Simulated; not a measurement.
# VO3Cs, HSE06: a self-consistent calculation at fixed positions

Program: an electronic-structure code (development build), plane waves with its own PAW datasets. The cell is a known structure type with other elements put in, at an estimated volume. It was generated, and needn't be a real material.

## Input

Lengths are in Å, energies in eV and positions fractional. Keys for the starting density, mixing and convergence are left out.

```yaml
crystal:
  lattice:
    - [4.37408104, 0.0, 0.0]
    - [0.0, 4.37408104, 0.0]
    - [0.0, 0.0, 4.37408104]
  atoms:
    - { symbol: V, position: [0.0, 0.0, 0.0], spin: 2.0 }
    - { symbol: O, position: [0.5, 0.0, 0.0] }
    - { symbol: O, position: [0.0, 0.5, 0.0] }
    - { symbol: O, position: [0.0, 0.0, 0.5] }
    - { symbol: Cs, position: [0.5, 0.5, 0.5] }
kpoints:
  mp_grid: { grid: [4, 4, 4], shift: [0, 0, 0] }
magnetization:
  spin_polarized: true
scf:
  occupations: { method: gaussian, width: 0.0385 }
hamiltonian:
  pseudopotentials: { kind: paw }
  xc: hse06
basis:
  ecutwfc: 420
```

## Result

- Free energy: -10286.7018 eV per cell, -2057.3404 eV per atom (its zero depends on the PAW datasets)
- Energy extrapolated to zero smearing: -10286.7017 eV per cell
- Valence electrons: 40
- k-points at the start of the run: 10
- Spin: collinear
- Total spin moment of the cell: about 0.0 μB

Electrons near each atom are the smooth valence density's integral over a sphere (radii in Å: V 1.40, O 0.95, Cs 1.40). The spheres may overlap, only waves up to 11 Å⁻¹ are summed, and the values aren't ionic charges. The spin moments are the program's own, from other spheres that don't overlap.

| Atom | Electrons | Spin moment, μB |
|---|---|---|
| V 1 | 11.78 | 1.75 |
| O 2 | 5.45 | -0.72 |
| O 3 | 5.49 | -0.54 |
| O 4 | 5.45 | -0.72 |
| Cs 5 | 6.73 | -0.03 |

Long-wave Fourier components of the smooth valence density, as its integral over the cell times exp(-iG·r), in electrons:

| h k l | d, Å | Re | Im |
|---|---|---|---|
| 0 0 1 | 4.374 | 10.1 | 0.00 |
| 0 1 0 | 4.374 | 10.1 | 0.00 |
| 1 0 0 | 4.374 | 10.1 | 0.00 |
| 0 1 1 | 3.093 | 6.89 | 0.00 |
| 0 1 -1 | 3.093 | 6.89 | 0.00 |
| 1 0 1 | 3.093 | 7.09 | 0.00 |
| 1 0 -1 | 3.093 | 7.18 | 0.00 |
| 1 1 0 | 3.093 | 6.89 | 0.00 |
| 1 -1 0 | 3.093 | 6.89 | 0.00 |
| 1 1 1 | 2.525 | -6.36 | 0.00 |
| 1 1 -1 | 2.525 | -6.41 | 0.00 |
| 1 -1 1 | 2.525 | -6.36 | 0.00 |
| 1 -1 -1 | 2.525 | -6.41 | 0.00 |
| 0 0 2 | 2.187 | 17.1 | 0.00 |

This state isn't known to be the ground state. A hybrid can settle in a wrong state on a partly filled d or f shell, so these values are doubtful.
